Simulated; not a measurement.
# Ho4In2Ge4, RPBE: a self-consistent calculation at fixed positions

Program: an electronic-structure code (development build), plane waves with its own PAW datasets. The cell is a known structure type with other elements put in, then strained and with its atoms displaced. It was generated, and needn't be a real material.

## Input

Lengths are in Å, energies in eV and positions fractional. Keys for the starting density, mixing and convergence are left out.

```yaml
crystal:
  lattice:
    - [7.071421, -0.085277, -0.014815]
    - [-0.085277, 7.176156, -0.024407]
    - [-0.0085, -0.014004, 3.987813]
  atoms:
    - { symbol: Ho, position: [0.189348, 0.724866, 0.534945] }
    - { symbol: Ho, position: [0.322432, 0.212361, 0.533696] }
    - { symbol: Ho, position: [0.825304, 0.320119, 0.550283] }
    - { symbol: Ho, position: [0.711556, 0.839821, 0.586826] }
    - { symbol: In, position: [0.994154, 0.007564, 0.998371] }
    - { symbol: In, position: [0.546784, 0.487928, 0.019028] }
    - { symbol: Ge, position: [0.386233, 0.844729, 0.001014] }
    - { symbol: Ge, position: [0.097483, 0.374017, 0.945197] }
    - { symbol: Ge, position: [0.598492, 0.086266, 0.988262] }
    - { symbol: Ge, position: [0.857215, 0.5996, 0.046115] }
kpoints:
  mp_grid: { grid: [3, 3, 5], shift: [0.5, 0.0, 0.0] }
magnetization:
  spin_polarized: false
scf:
  occupations: { method: fermi_dirac, width: 0.0921 }
  lower_state_search: "off"
hamiltonian:
  pseudopotentials: { kind: paw }
  xc: rpbe
basis:
  ecutwfc: 420
```

## Result

- Free energy: -73730.1119 eV per cell, -7373.0112 eV per atom (its zero depends on the PAW datasets)
- Energy extrapolated to zero smearing: -73728.9609 eV per cell
- Valence electrons: 166
- k-points at the start of the run: 23
- Spin: not polarised

Electrons near each atom are the smooth valence density's integral over a sphere (radii in Å: Ho 1.40, In 1.40, Ge 1.40). The spheres may overlap, only waves up to 11 Å⁻¹ are summed, and the values aren't ionic charges.

| Atom | Electrons |
|---|---|
| Ho 1 | 19.18 |
| Ho 2 | 19.10 |
| Ho 3 | 19.23 |
| Ho 4 | 19.24 |
| In 5 | 11.65 |
| In 6 | 11.71 |
| Ge 7 | 13.42 |
| Ge 8 | 13.33 |
| Ge 9 | 13.35 |
| Ge 10 | 13.42 |

Long-wave Fourier components of the smooth valence density, as its integral over the cell times exp(-iG·r), in electrons:

| h k l | d, Å | Re | Im |
|---|---|---|---|
| 0 1 0 | 7.175 | 2.32 | 0.15 |
| 1 0 0 | 7.070 | 1.68 | 6.18 |
| 1 -1 0 | 5.097 | -15.2 | -0.84 |
| 1 1 0 | 4.976 | -14.2 | -4.20 |
| 0 0 1 | 3.988 | 1.77 | 20.6 |
| 0 2 0 | 3.587 | -22.5 | 15.4 |
| 2 0 0 | 3.535 | -20.3 | 3.43 |
| 0 1 -1 | 3.496 | -4.22 | -1.09 |
| 1 0 -1 | 3.480 | -2.42 | 4.08 |
| 0 1 1 | 3.475 | 0.13 | 7.08 |
| 1 0 1 | 3.467 | -5.75 | 7.30 |
| 1 -2 0 | 3.230 | 6.89 | 16.8 |
| 2 -1 0 | 3.201 | -9.65 | 6.83 |
| 1 2 0 | 3.168 | -8.48 | 23.9 |

This state isn't known to be the ground state.
